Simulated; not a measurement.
# O3PbTi, a composed functional: a self-consistent calculation at fixed positions

Program: an electronic-structure code (development build), plane waves with its own PAW datasets. The cell matches entry 1521255 of the Crystallography Open Database, at 1.000 times its volume per atom.

## Input

Lengths are in Å, energies in eV and positions fractional. Keys for the starting density, mixing and convergence are left out.

```yaml
crystal:
  lattice:
    - [3.9039, 0.0, 0.0]
    - [0.0, 3.9039, 0.0]
    - [0.0, 0.0, 4.1348]
  atoms:
    - { symbol: O, position: [0.5, 0.0, 0.613] }
    - { symbol: O, position: [0.0, 0.5, 0.613] }
    - { symbol: O, position: [0.5, 0.5, 0.1339] }
    - { symbol: Pb, position: [0.0, 0.0, 0.0] }
    - { symbol: Ti, position: [0.5, 0.5, 0.5281], spin: 1.0 }
kpoints:
  mp_grid: { grid: [3, 3, 3], shift: [0, 0, 0] }
magnetization:
  spin_polarized: true
scf:
  occupations: { method: methfessel_paxton, width: 0.026 }
hamiltonian:
  pseudopotentials: { kind: paw }
  xc: { exchange: pbe, correlation: pbe, exx: { coeff: 0.112 } }
basis:
  ecutwfc: 420
```

## Result

The hybrid ran on the mesh above. Its free energy and density were then corrected to a 5×5×4 mesh, by adding the change that a PBE run showed between the two meshes.

- Free energy: -16112.1230 eV per cell, -3222.4246 eV per atom (its zero depends on the PAW datasets)
- Valence electrons: 44
- k-points at the start of the run: 6
- Spin: collinear, with every site's spin moment under 0.01 μB

Electrons near each atom are the smooth valence density's integral over a sphere (radii in Å: O 0.95, Pb 1.40, Ti 1.40). The spheres may overlap, only waves up to 11 Å⁻¹ are summed, and the values aren't ionic charges.

| Atom | Electrons |
|---|---|
| O 1 | 5.73 |
| O 2 | 5.73 |
| O 3 | 5.82 |
| Pb 4 | 11.82 |
| Ti 5 | 12.50 |

Long-wave Fourier components of the smooth valence density, as its integral over the cell times exp(-iG·r), in electrons:

| h k l | d, Å | Re | Im |
|---|---|---|---|
| 0 0 1 | 4.135 | -3.52 | 4.42 |
| 0 1 0 | 3.904 | -4.33 | 0.00 |
| 1 0 0 | 3.904 | -4.33 | 0.00 |
| 0 1 1 | 2.839 | 10.9 | 2.03 |
| 0 1 -1 | 2.839 | 10.9 | -2.03 |
| 1 0 1 | 2.839 | 10.9 | 2.03 |
| 1 0 -1 | 2.839 | 10.9 | -2.03 |
| 1 1 0 | 2.760 | 9.23 | 0.00 |
| 1 -1 0 | 2.760 | 9.23 | 0.00 |
| 1 1 1 | 2.296 | 7.71 | -6.49 |
| 1 1 -1 | 2.296 | 7.71 | 6.49 |
| 1 -1 1 | 2.296 | 7.71 | -6.49 |
| 1 -1 -1 | 2.296 | 7.71 | 6.49 |
| 0 0 2 | 2.067 | 9.74 | -11.2 |

This state isn't known to be the ground state.
